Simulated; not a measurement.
# Y3Ag3Mg3, a composed functional: a self-consistent calculation at fixed positions

Program: an electronic-structure code (development build), plane waves with its own PAW datasets. The cell is a known structure type with other elements put in, at an estimated volume, with no exact symmetry. It was generated, and needn't be a real material.

## Input

Lengths are in Å, energies in eV and positions fractional. Keys for the starting density, mixing and convergence are left out.

```yaml
crystal:
  lattice:
    - [3.92717843, 6.67706074, 0.01609486]
    - [-3.65725396, 6.52121922, -0.04513974]
    - [0.03307541, -0.00905784, 4.34730308]
  atoms:
    - { symbol: "Y", position: [0.56053, 0.44889, 0.510928] }
    - { symbol: "Y", position: [0.367534, 0.030568, 0.492544] }
    - { symbol: "Y", position: [0.017467, 0.552033, 0.4806] }
    - { symbol: Ag, position: [0.32906, 0.312326, 0.986615] }
    - { symbol: Ag, position: [0.654891, 0.700961, 0.008836] }
    - { symbol: Ag, position: [0.020133, 0.988809, 0.551057] }
    - { symbol: Mg, position: [0.247328, 0.697518, 0.013288] }
    - { symbol: Mg, position: [0.726299, 0.011141, 0.972555] }
    - { symbol: Mg, position: [0.974592, 0.252068, 0.037367] }
kpoints:
  mp_grid: { grid: [3, 3, 4], shift: [0.0, 0.0, 0.0] }
magnetization:
  spin_polarized: false
scf:
  occupations: { method: fermi_dirac }
  lower_state_search: "off"
hamiltonian:
  pseudopotentials: { kind: paw }
  xc:
    exchange: { pbe: { weight: 1.0, kappa: 1.046, mu: 0.2011 } }
    correlation: lyp
basis:
  ecutwfc: 420
```

## Result

- Free energy: -40016.9527 eV per cell, -4446.3281 eV per atom (its zero depends on the PAW datasets)
- Energy extrapolated to zero smearing: -40016.8364 eV per cell
- Valence electrons: 120
- k-points at the start of the run: 19
- Spin: not polarised

Electrons near each atom are the smooth valence density's integral over a sphere (radii in Å: Y 1.40, Ag 1.40, Mg 1.40). The spheres may overlap, only waves up to 11 Å⁻¹ are summed, and the values aren't ionic charges.

| Atom | Electrons |
|---|---|
| Y 1 | 8.78 |
| Y 2 | 8.85 |
| Y 3 | 8.81 |
| Ag 4 | 18.26 |
| Ag 5 | 18.14 |
| Ag 6 | 18.13 |
| Mg 7 | 9.04 |
| Mg 8 | 8.96 |
| Mg 9 | 8.99 |

Long-wave Fourier components of the smooth valence density, as its integral over the cell times exp(-iG·r), in electrons:

| h k l | d, Å | Re | Im |
|---|---|---|---|
| 1 0 0 | 6.691 | 1.42 | -6.16 |
| 1 1 0 | 6.595 | -1.63 | -0.12 |
| 0 1 0 | 6.458 | 3.11 | -1.10 |
| 0 0 1 | 4.347 | 18.6 | 3.41 |
| 2 1 0 | 3.873 | 30.1 | -4.72 |
| 1 -1 0 | 3.789 | 27.5 | 6.36 |
| 1 2 0 | 3.737 | 21.8 | 3.16 |
| 1 0 1 | 3.664 | -17.9 | 6.51 |
| 1 1 -1 | 3.637 | -15.1 | 0.18 |
| 0 1 -1 | 3.633 | -13.3 | -5.96 |
| 1 0 -1 | 3.626 | -18.1 | 3.69 |
| 1 1 1 | 3.622 | -23.1 | 9.46 |
| 0 1 1 | 3.580 | -11.7 | 5.76 |
| 2 0 0 | 3.345 | 2.62 | -4.23 |

This state isn't known to be the ground state.
